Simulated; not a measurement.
# Ti4Cl4O4, PBE +U: a self-consistent calculation at fixed positions

Program: an electronic-structure code (development build), plane waves with its own PAW datasets. The cell matches entry 1538554 of the Crystallography Open Database, at 1.032 times its volume per atom.

## Input

Lengths are in Å, energies in eV and positions fractional. Keys for the starting density, mixing and convergence are left out.

```yaml
crystal:
  lattice:
    - [3.82991962, 0.0, 8.11457903]
    - [0.0, 3.41560114, 0.0]
    - [3.82991962, 0.0, -8.11457903]
  atoms:
    - { symbol: Ti, position: [0.061, 0.5, 0.939], spin: 1.0 }
    - { symbol: Ti, position: [0.561, 0.5, 0.439], spin: 1.0 }
    - { symbol: Ti, position: [0.189, 0.0, 0.311], spin: -1.0 }
    - { symbol: Ti, position: [0.689, 0.0, 0.811], spin: -1.0 }
    - { symbol: Cl, position: [0.16, 0.0, 0.84] }
    - { symbol: Cl, position: [0.66, 0.0, 0.34] }
    - { symbol: Cl, position: [0.09, 0.5, 0.41] }
    - { symbol: Cl, position: [0.59, 0.5, 0.91] }
    - { symbol: O, position: [0.4675, 0.0, 0.5325] }
    - { symbol: O, position: [0.9675, 0.0, 0.0325] }
    - { symbol: O, position: [0.2825, 0.5, 0.2175] }
    - { symbol: O, position: [0.7825, 0.5, 0.7175] }
kpoints:
  mp_grid: { grid: [3, 5, 3], shift: [0.0, 0.5, 0.0] }
magnetization:
  spin_polarized: true
scf:
  occupations: { method: fermi_dirac }
hamiltonian:
  pseudopotentials: { kind: paw }
  xc: pbe
  hubbard:
    projectors: all-electron-ortho-atomic
    sites: [{ species: Ti, l: d, u_eff: 1.51 }]
basis:
  ecutwfc: 420
```

## Result

- Free energy: -16599.6113 eV per cell, -1383.3009 eV per atom (its zero depends on the PAW datasets)
- Energy extrapolated to zero smearing: -16599.6065 eV per cell
- Valence electrons: 100
- k-points at the start of the run: 12
- Spin: collinear
- Total spin moment of the cell: about 0.0 μB

Electrons near each atom are the smooth valence density's integral over a sphere (radii in Å: Ti 1.40, Cl 1.28, O 0.95). The spheres may overlap, only waves up to 11 Å⁻¹ are summed, and the values aren't ionic charges. The spin moments are the program's own, from other spheres that don't overlap.

| Atom | Electrons | Spin moment, μB |
|---|---|---|
| Ti 1 | 11.26 | 0.68 |
| Ti 2 | 11.26 | 0.68 |
| Ti 3 | 11.26 | -0.68 |
| Ti 4 | 11.26 | -0.68 |
| Cl 5 | 6.31 | 0.01 |
| Cl 6 | 6.31 | 0.01 |
| Cl 7 | 6.31 | -0.01 |
| Cl 8 | 6.31 | -0.01 |
| O 9 | 5.75 | 0.03 |
| O 10 | 5.75 | 0.03 |
| O 11 | 5.75 | -0.03 |
| O 12 | 5.75 | -0.03 |

Long-wave Fourier components of the smooth valence density, as its integral over the cell times exp(-iG·r), in electrons:

| h k l | d, Å | Re | Im |
|---|---|---|---|
| 1 0 -1 | 8.115 | 41.8 | 0.00 |
| 2 0 -2 | 4.057 | 3.15 | 0.00 |
| 0 0 2 | 3.463 | 0.00 | 29.6 |
| 2 0 0 | 3.463 | 0.00 | -29.6 |
| 1 1 -1 | 3.148 | 0.00 | 14.3 |
| 1 -1 -1 | 3.148 | 0.00 | 14.3 |
| 1 0 -3 | 2.785 | 0.00 | -5.37 |
| 3 0 -1 | 2.785 | 0.00 | -5.37 |
| 3 0 -3 | 2.705 | -0.52 | 0.00 |
| 2 1 -2 | 2.613 | 0.00 | 46.0 |
| 2 -1 -2 | 2.613 | 0.00 | 46.0 |
| 1 1 1 | 2.549 | 1.35 | 0.00 |
| 1 -1 1 | 2.549 | 1.35 | 0.00 |
| 0 1 2 | 2.432 | -7.41 | 0.00 |

This state isn't known to be the ground state.
